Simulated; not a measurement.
# K4Sb4Al4O13Se, LDA: a self-consistent calculation at fixed positions

Program: an electronic-structure code (development build), plane waves with its own PAW datasets. The cell is a crystal's, with a point defect. It was generated, and needn't be a real material.

## Input

Lengths are in Å, energies in eV and positions fractional. Keys for the starting density, mixing and convergence are left out.

```yaml
crystal:
  lattice:
    - [8.737922, 5.079611, 0.02315]
    - [-2.86782, 5.00198, -0.075495]
    - [5.87332, -0.045024, 8.17741]
  atoms:
    - { symbol: K, position: [0.371163, 0.299054, 0.587641] }
    - { symbol: K, position: [0.857288, 0.808167, 0.590264] }
    - { symbol: K, position: [0.137935, 0.210106, 0.410588] }
    - { symbol: K, position: [0.614119, 0.736267, 0.418821] }
    - { symbol: Sb, position: [0.092421, 0.576384, 0.166309] }
    - { symbol: Sb, position: [0.593478, 0.074083, 0.145216] }
    - { symbol: Sb, position: [0.404944, 0.924406, 0.845329] }
    - { symbol: Sb, position: [0.91136, 0.424938, 0.849472] }
    - { symbol: Al, position: [0.391295, 0.604541, 0.213976] }
    - { symbol: Al, position: [0.8922, 0.096284, 0.218181] }
    - { symbol: Al, position: [0.099502, 0.878568, 0.788347] }
    - { symbol: Al, position: [0.59735, 0.379169, 0.787709] }
    - { symbol: O, position: [0.435203, 0.402822, 0.296708] }
    - { symbol: O, position: [0.945939, 0.889335, 0.290217] }
    - { symbol: O, position: [0.436948, 0.89577, 0.282794] }
    - { symbol: O, position: [0.936457, 0.401221, 0.292205] }
    - { symbol: O, position: [0.188338, 0.637274, 0.286727] }
    - { symbol: Se, position: [0.678065, 0.153393, 0.292338] }
    - { symbol: O, position: [0.05984, 0.109684, 0.712968] }
    - { symbol: O, position: [0.556136, 0.614397, 0.714215] }
    - { symbol: O, position: [0.309399, 0.855685, 0.707627] }
    - { symbol: O, position: [0.812273, 0.376871, 0.714991] }
    - { symbol: O, position: [0.033003, 0.624789, 0.732794] }
    - { symbol: O, position: [0.564203, 0.090316, 0.698115] }
    - { symbol: O, position: [0.012915, 0.99672, 0.982203] }
    - { symbol: O, position: [0.486422, 0.508821, 0.007508] }
kpoints:
  mp_grid: { grid: [2, 4, 3], shift: [0.0, 0.5, 0.0] }
magnetization:
  spin_polarized: false
scf:
  occupations: { method: fermi_dirac, width: 0.0749 }
  lower_state_search: "off"
hamiltonian:
  pseudopotentials: { kind: paw }
  xc: lda
total_charge: -1
basis:
  ecutwfc: 420
```

## Result

- Free energy: -45987.1524 eV per cell, -1768.7366 eV per atom (its zero depends on the PAW datasets)
- Energy extrapolated to zero smearing: -45987.0932 eV per cell
- Valence electrons: 203
- k-points at the start of the run: 12
- Spin: not polarised

Electrons near each atom are the smooth valence density's integral over a sphere (radii in Å: K 1.40, Sb 1.40, Al 1.40, O 0.95, Se 1.40). The spheres may overlap, only waves up to 11 Å⁻¹ are summed, and the values aren't ionic charges.

| Atom | Electrons |
|---|---|
| K 1 | 7.85 |
| K 2 | 7.82 |
| K 3 | 7.82 |
| K 4 | 7.87 |
| Sb 5 | 13.74 |
| Sb 6 | 13.83 |
| Sb 7 | 13.42 |
| Sb 8 | 13.58 |
| Al 9 | 4.53 |
| Al 10 | 4.09 |
| Al 11 | 5.03 |
| Al 12 | 3.71 |
| O 13 | 5.71 |
| O 14 | 5.77 |
| O 15 | 5.72 |
| O 16 | 5.72 |
| O 17 | 5.81 |
| Se 18 | 16.14 |
| O 19 | 5.72 |
| O 20 | 5.72 |
| O 21 | 5.70 |
| O 22 | 5.67 |
| O 23 | 5.83 |
| O 24 | 5.73 |
| O 25 | 5.80 |
| O 26 | 5.79 |

Long-wave Fourier components of the smooth valence density, as its integral over the cell times exp(-iG·r), in electrons:

| h k l | d, Å | Re | Im |
|---|---|---|---|
| 1 0 1 | 8.601 | 8.44 | 2.31 |
| 1 0 0 | 8.564 | -4.97 | 7.03 |
| 0 0 1 | 8.126 | -2.02 | -8.37 |
| 0 1 -1 | 5.478 | 5.65 | 4.69 |
| 0 1 0 | 5.388 | 6.02 | -4.44 |
| 2 0 1 | 5.053 | -16.7 | 7.26 |
| 1 1 0 | 5.020 | -7.80 | 7.71 |
| 1 -1 1 | 4.994 | -4.94 | 8.02 |
| 1 0 2 | 4.784 | -2.31 | -2.01 |
| 1 0 -1 | 4.765 | -2.45 | -6.87 |
| 1 1 -1 | 4.311 | -37.7 | 1.32 |
| 1 -1 2 | 4.303 | 53.3 | -3.05 |
| 2 0 2 | 4.301 | -24.1 | 5.45 |
| 2 0 0 | 4.282 | 39.6 | -4.90 |

This state isn't known to be the ground state.
